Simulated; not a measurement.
# Os4Sb2, BLYP with spin-orbit coupling: a self-consistent calculation at fixed positions

Program: an electronic-structure code (development build), plane waves with its own PAW datasets. The cell is a known structure type with other elements put in, at an estimated volume. It was generated, and needn't be a real material.

## Input

Lengths are in Å, energies in eV and positions fractional. Keys for the starting density, mixing and convergence are left out.

```yaml
crystal:
  lattice:
    - [4.053067, 0.0, 0.0]
    - [0.0, 4.053067, 0.0]
    - [0.0, 0.0, 6.184356]
  atoms:
    - { symbol: Os, position: [0.0, 0.0, 0.0] }
    - { symbol: Os, position: [0.5, 0.5, 0.0] }
    - { symbol: Sb, position: [0.5, 0.0, 0.7] }
    - { symbol: Sb, position: [0.0, 0.5, 0.3] }
    - { symbol: Os, position: [0.5, 0.0, 0.27] }
    - { symbol: Os, position: [0.0, 0.5, 0.73] }
kpoints:
  mp_grid: { grid: [5, 5, 3], shift: [0.5, 0.5, 0.0] }
magnetization:
  noncollinear: true
  spin_orbit: true
scf:
  occupations: { method: gaussian, width: 0.0749 }
hamiltonian:
  pseudopotentials: { kind: paw_fr }
  xc: blyp
basis:
  ecutwfc: 420
```

## Result

- Free energy: -58758.6658 eV per cell, -9793.1110 eV per atom (its zero depends on the PAW datasets)
- Energy extrapolated to zero smearing: -58758.6568 eV per cell
- Valence electrons: 94
- k-points at the start of the run: 12
- Spin: spinor wavefunctions, with every site's spin moment under 0.01 μB

Electrons near each atom are the smooth valence density's integral over a sphere (radii in Å: Os 1.40, Sb 1.40). The spheres may overlap, only waves up to 11 Å⁻¹ are summed, and the values aren't ionic charges.

| Atom | Electrons |
|---|---|
| Os 1 | 15.22 |
| Os 2 | 15.22 |
| Sb 3 | 13.45 |
| Sb 4 | 13.45 |
| Os 5 | 15.09 |
| Os 6 | 15.09 |

Long-wave Fourier components of the smooth valence density, as its integral over the cell times exp(-iG·r), in electrons:

| h k l | d, Å | Re | Im |
|---|---|---|---|
| 0 0 1 | 6.184 | 16.2 | 0.00 |
| 0 1 1 | 3.390 | 0.00 | -1.75 |
| 0 1 -1 | 3.390 | 0.00 | 1.75 |
| 1 0 1 | 3.390 | 0.00 | 1.75 |
| 1 0 -1 | 3.390 | 0.00 | -1.75 |
| 0 0 2 | 3.092 | -14.2 | 0.00 |
| 1 1 0 | 2.866 | -17.1 | 0.00 |
| 1 -1 0 | 2.866 | -17.1 | 0.00 |
| 1 1 1 | 2.600 | 22.2 | 0.00 |
| 1 1 -1 | 2.600 | 22.2 | 0.00 |
| 1 -1 1 | 2.600 | 22.2 | 0.00 |
| 1 -1 -1 | 2.600 | 22.2 | 0.00 |
| 0 1 2 | 2.458 | 0.00 | -5.20 |
| 0 1 -2 | 2.458 | 0.00 | 5.20 |

This state isn't known to be the ground state.
